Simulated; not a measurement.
# NCH5, a composed functional: a self-consistent calculation at fixed positions

Program: an electronic-structure code (development build), plane waves with its own PAW datasets. The system is an isolated atom, molecule or cluster in a periodic box.

## Input

Lengths are in Å, energies in eV and positions fractional. Keys for the starting density, mixing and convergence are left out.

```yaml
crystal:
  lattice:
    - [9.342993, 0.0, 0.0]
    - [0.0, 10.325667, 0.0]
    - [0.0, 0.0, 10.290259]
  atoms:
    - { symbol: "N", position: [0.467463361, 0.438783765, 0.451615402] }
    - { symbol: C, position: [0.490550122, 0.531173858, 0.559470741] }
    - { symbol: H, position: [0.494450638, 0.486962126, 0.370474601] }
    - { symbol: H, position: [0.5449726, 0.369204189, 0.464860711] }
    - { symbol: H, position: [0.483985553, 0.630795811, 0.523672564] }
    - { symbol: H, position: [0.591963793, 0.516305581, 0.602877927] }
    - { symbol: H, position: [0.408036207, 0.518522135, 0.629525399] }
kpoints:
  mp_grid: { grid: [1, 1, 1], shift: [0, 0, 0] }
magnetization:
  spin_polarized: false
scf:
  occupations: { method: fermi_dirac }
hamiltonian:
  pseudopotentials: { kind: paw }
  xc: { exchange: pbe, correlation: pbe, exx: { coeff: 0.123 } }
basis:
  ecutwfc: 420
```

## Result

- Free energy: -715.4214 eV per cell, -102.2031 eV per atom (its zero depends on the PAW datasets)
- Valence electrons: 14
- k-points at the start of the run: 1
- Spin: not polarised

Electrons near each atom are the smooth valence density's integral over a sphere (radii in Å: N 1.02, C 1.06, H 0.66). The spheres may overlap, only waves up to 11 Å⁻¹ are summed, and the values aren't ionic charges.

| Atom | Electrons |
|---|---|
| N 1 | 5.45 |
| C 2 | 4.74 |
| H 3 | 1.00 |
| H 4 | 0.95 |
| H 5 | 0.88 |
| H 6 | 0.93 |
| H 7 | 0.92 |

Long-wave Fourier components of the smooth valence density, as its integral over the cell times exp(-iG·r), in electrons:

| h k l | d, Å | Re | Im |
|---|---|---|---|
| 0 1 0 | 10.326 | -12.4 | -1.00 |
| 0 0 1 | 10.290 | -12.2 | 0.45 |
| 1 0 0 | 9.343 | -12.8 | -1.23 |
| 0 1 1 | 7.289 | 9.46 | 0.43 |
| 0 1 -1 | 7.289 | 12.0 | 1.47 |
| 1 1 0 | 6.928 | 11.2 | 2.03 |
| 1 -1 0 | 6.928 | 11.6 | 0.20 |
| 1 0 1 | 6.917 | 11.1 | 0.77 |
| 1 0 -1 | 6.917 | 11.4 | 1.35 |
| 1 1 1 | 5.747 | -8.41 | -1.33 |
| 1 1 -1 | 5.747 | -11.0 | -2.31 |
| 1 -1 1 | 5.747 | -11.1 | 0.13 |
| 1 -1 -1 | 5.747 | -9.03 | -0.32 |
| 0 2 0 | 5.163 | 8.62 | 1.62 |

This state isn't known to be the ground state.
